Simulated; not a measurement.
# Os3Dy, PBEsol: a self-consistent calculation at fixed positions

Program: an electronic-structure code (development build), plane waves with its own PAW datasets. The cell is a known structure type with other elements put in, then strained and with its atoms displaced. It was generated, and needn't be a real material.

## Input

Lengths are in Å, energies in eV and positions fractional. Keys for the starting density, mixing and convergence are left out.

```yaml
crystal:
  lattice:
    - [0.049419, 3.542537, 3.531655]
    - [3.569957, 0.006921, 3.574152]
    - [3.609446, 3.624524, -0.032568]
  atoms:
    - { symbol: Os, position: [0.49521, 0.549467, 0.470429], spin: 2, spin_axis: [-0.57165, 0.81647, -0.08118] }
    - { symbol: Os, position: [0.245338, 0.238664, 0.280944], spin: 2, spin_axis: [-0.20867, -0.64013, 0.73938] }
    - { symbol: Os, position: [0.72818, 0.732826, 0.758118], spin: 2, spin_axis: [-0.55852, 0.0191, 0.82927] }
    - { symbol: Dy, position: [0.990219, 0.989427, 0.019044], spin: 5, spin_axis: [0.05801, 0.34865, -0.93545] }
kpoints:
  mp_grid: { grid: [5, 5, 4], shift: [0.0, 0.5, 0.5] }
magnetization:
  noncollinear: true
  spin_orbit: false
scf:
  occupations: { method: fermi_dirac }
hamiltonian:
  pseudopotentials: { kind: paw }
  xc: pbesol
basis:
  ecutwfc: 420
```

## Result

- Free energy: -44243.1981 eV per cell, -11060.7995 eV per atom (its zero depends on the PAW datasets)
- Energy extrapolated to zero smearing: -44243.0141 eV per cell
- Valence electrons: 68
- k-points at the start of the run: 100
- Spin: spinor wavefunctions
- Total spin moment of the cell: about (0.2, 1.0, -2.9) μB

Electrons near each atom are the smooth valence density's integral over a sphere (radii in Å: Os 1.40, Dy 1.40). The spheres may overlap, only waves up to 11 Å⁻¹ are summed, and the values aren't ionic charges. The spin moments are the program's own, under a smooth weight round each atom that overlaps its neighbours', so an atom can show some of a neighbour's spin and they needn't add up to the total.

| Atom | Electrons | Spin moment (x, y, z), μB |
|---|---|---|
| Os 1 | 14.26 | -0.04, -0.24, 0.67 |
| Os 2 | 14.37 | -0.02, -0.11, 0.32 |
| Os 3 | 14.36 | -0.02, -0.12, 0.34 |
| Dy 4 | 17.78 | 0.28, 1.57, -4.38 |

Long-wave Fourier components of the smooth valence density, as its integral over the cell times exp(-iG·r), in electrons:

| h k l | d, Å | Re | Im |
|---|---|---|---|
| 0 0 1 | 4.183 | 1.93 | -3.78 |
| 1 1 1 | 4.133 | 6.93 | 1.40 |
| 0 1 0 | 4.122 | 3.61 | 4.53 |
| 1 0 0 | 4.057 | 2.22 | 0.47 |
| 1 0 1 | 3.579 | 3.34 | 2.30 |
| 1 1 0 | 3.569 | 3.26 | -4.81 |
| 0 1 1 | 3.564 | 3.43 | -1.38 |
| 1 1 2 | 2.557 | 32.9 | -1.59 |
| 0 1 -1 | 2.554 | 31.8 | 1.63 |
| 1 2 1 | 2.526 | 31.9 | -0.06 |
| 1 0 -1 | 2.518 | 32.1 | 3.80 |
| 2 1 1 | 2.501 | 32.0 | 2.17 |
| 1 -1 0 | 2.494 | 31.9 | 2.26 |
| 1 0 2 | 2.184 | 6.24 | -4.42 |

This state isn't known to be the ground state. An open f shell has many self-consistent states, and a run often ends in a higher one.
